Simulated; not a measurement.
# NaS2Cr, r2SCAN50: a self-consistent calculation at fixed positions

Program: an electronic-structure code (development build), plane waves with its own PAW datasets. The cell matches entry 1538537 of the Crystallography Open Database, at 0.983 times its volume per atom.

## Input

Lengths are in Å, energies in eV and positions fractional. Keys for the starting density, mixing and convergence are left out.

```yaml
crystal:
  lattice:
    - [1.75690302, 1.0143505, 6.45954678]
    - [-1.75690302, 1.0143505, 6.45954678]
    - [0.0, -2.02870099, 6.45954678]
  atoms:
    - { symbol: Na, position: [0.5, 0.5, 0.5], spin: 0.0 }
    - { symbol: S, position: [0.263, 0.263, 0.263], spin: 0.0 }
    - { symbol: S, position: [0.737, 0.737, 0.737], spin: 0.0 }
    - { symbol: Cr, position: [0.0, 0.0, 0.0], spin: 3.0 }
kpoints:
  mp_grid: { grid: [4, 4, 4], shift: [0, 0, 0] }
magnetization:
  spin_polarized: true
scf:
  occupations: { method: cold, width: 0.22 }
hamiltonian:
  pseudopotentials: { kind: paw }
  xc: r2scan50
basis:
  ecutwfc: 500
```

## Result

The hybrid ran on the mesh above. Its free energy and density were then corrected to a 6×6×6 mesh, by adding the change that an r2SCAN run showed between the two meshes.

- Free energy: -6684.2561 eV per cell, -1671.0640 eV per atom (its zero depends on the PAW datasets)
- Valence electrons: 35
- k-points at the start of the run: 13
- Spin: collinear
- Total spin moment of the cell: about 3.0 μB

Electrons near each atom are the smooth valence density's integral over a sphere (radii in Å: Na 1.40, S 1.32, Cr 1.40). The spheres may overlap, only waves up to 11 Å⁻¹ are summed, and the values aren't ionic charges. The spin moments are the program's own, from other spheres that don't overlap.

| Atom | Electrons | Spin moment, μB |
|---|---|---|
| Na 1 | 8.38 | 0.00 |
| S 2 | 5.52 | -0.09 |
| S 3 | 5.52 | -0.09 |
| Cr 4 | 13.16 | 2.94 |

Long-wave Fourier components of the smooth valence density, as its integral over the cell times exp(-iG·r), in electrons:

| h k l | d, Å | Re | Im |
|---|---|---|---|
| 1 1 1 | 6.460 | 6.80 | 0.00 |
| 2 2 2 | 3.230 | 11.2 | 0.00 |
| 0 0 1 | 3.006 | 2.15 | 0.00 |
| 0 1 0 | 3.006 | 2.15 | 0.00 |
| 1 0 0 | 3.006 | 2.15 | 0.00 |
| 1 1 0 | 2.903 | 10.6 | 0.00 |
| 0 1 1 | 2.903 | 10.6 | 0.00 |
| 1 0 1 | 2.903 | 10.6 | 0.00 |
| 1 1 2 | 2.577 | 18.2 | 0.00 |
| 1 2 1 | 2.577 | 18.2 | 0.00 |
| 2 1 1 | 2.577 | 18.2 | 0.00 |
| 2 2 1 | 2.393 | 0.54 | 0.00 |
| 1 2 2 | 2.393 | 0.54 | 0.00 |
| 2 1 2 | 2.393 | 0.54 | 0.00 |

This state isn't known to be the ground state. A hybrid can settle in a wrong state on a partly filled d or f shell, so these values are doubtful.
